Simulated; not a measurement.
# Ti2Si4O10, a composed functional: a self-consistent calculation at fixed positions

Program: an electronic-structure code (development build), plane waves with its own PAW datasets. The cell is a known structure type with other elements put in, at an estimated volume. It was generated, and needn't be a real material.

## Input

Lengths are in Å, energies in eV and positions fractional. Keys for the starting density, mixing and convergence are left out.

```yaml
crystal:
  lattice:
    - [3.22866214, 4.16126272, 0.0]
    - [3.22866214, -4.16126272, 0.0]
    - [2.77958656, 0.0, -6.11082978]
  atoms:
    - { symbol: Ti, position: [0.3205, 0.6795, 0.75] }
    - { symbol: Ti, position: [0.6795, 0.3205, 0.25] }
    - { symbol: Si, position: [0.0, 0.0, 0.0] }
    - { symbol: Si, position: [0.0, 0.0, 0.5] }
    - { symbol: Si, position: [0.3234, 0.6766, 0.25] }
    - { symbol: Si, position: [0.6766, 0.3234, 0.75] }
    - { symbol: O, position: [0.0649, 0.9351, 0.75] }
    - { symbol: O, position: [0.9351, 0.0649, 0.25] }
    - { symbol: O, position: [0.3539, 0.2503, 0.9087] }
    - { symbol: O, position: [0.7497, 0.6461, 0.5913] }
    - { symbol: O, position: [0.6461, 0.7497, 0.0913] }
    - { symbol: O, position: [0.2503, 0.3539, 0.4087] }
    - { symbol: O, position: [0.2995, 0.8843, 0.3982] }
    - { symbol: O, position: [0.1157, 0.7005, 0.1018] }
    - { symbol: O, position: [0.7005, 0.1157, 0.6018] }
    - { symbol: O, position: [0.8843, 0.2995, 0.8982] }
kpoints:
  mp_grid: { grid: [4, 4, 3], shift: [0.0, 0.0, 0.0] }
magnetization:
  spin_polarized: false
scf:
  occupations: { method: fermi_dirac }
  lower_state_search: "off"
hamiltonian:
  pseudopotentials: { kind: paw }
  xc: { exchange: { rpbe: 0.28, b88: 0.72 }, correlation: vwn5 }
basis:
  ecutwfc: 420
```

## Result

- Free energy: -13449.0307 eV per cell, -840.5644 eV per atom (its zero depends on the PAW datasets)
- Energy extrapolated to zero smearing: -13448.8100 eV per cell
- Valence electrons: 100
- k-points at the start of the run: 17
- Spin: not polarised

Electrons near each atom are the smooth valence density's integral over a sphere (radii in Å: Ti 1.40, Si 1.40, O 0.95). The spheres may overlap, only waves up to 11 Å⁻¹ are summed, and the values aren't ionic charges.

| Atom | Electrons |
|---|---|
| Ti 1 | 10.79 |
| Ti 2 | 10.79 |
| Si 3 | 5.68 |
| Si 4 | 5.68 |
| Si 5 | 6.77 |
| Si 6 | 6.77 |
| O 7 | 5.94 |
| O 8 | 5.94 |
| O 9 | 5.93 |
| O 10 | 5.93 |
| O 11 | 5.93 |
| O 12 | 5.93 |
| O 13 | 5.92 |
| O 14 | 5.92 |
| O 15 | 5.92 |
| O 16 | 5.92 |

Long-wave Fourier components of the smooth valence density, as its integral over the cell times exp(-iG·r), in electrons:

| h k l | d, Å | Re | Im |
|---|---|---|---|
| 0 1 0 | 4.801 | 2.38 | 0.00 |
| 1 0 0 | 4.801 | 2.38 | 0.00 |
| 0 1 1 | 4.607 | -9.55 | 0.00 |
| 1 0 1 | 4.607 | 9.55 | 0.00 |
| 1 -1 0 | 4.161 | -4.03 | 0.00 |
| 1 -1 1 | 3.439 | -2.82 | 0.00 |
| 1 -1 -1 | 3.439 | 2.82 | 0.00 |
| 0 1 -1 | 3.275 | 2.58 | 0.00 |
| 1 0 -1 | 3.275 | -2.58 | 0.00 |
| 0 1 2 | 3.095 | 17.1 | 0.00 |
| 1 0 2 | 3.095 | 17.1 | 0.00 |
| 0 0 2 | 3.055 | -11.6 | 0.00 |
| 1 1 0 | 2.939 | 19.8 | 0.00 |
| 1 1 2 | 2.766 | -20.5 | 0.00 |

This state isn't known to be the ground state.
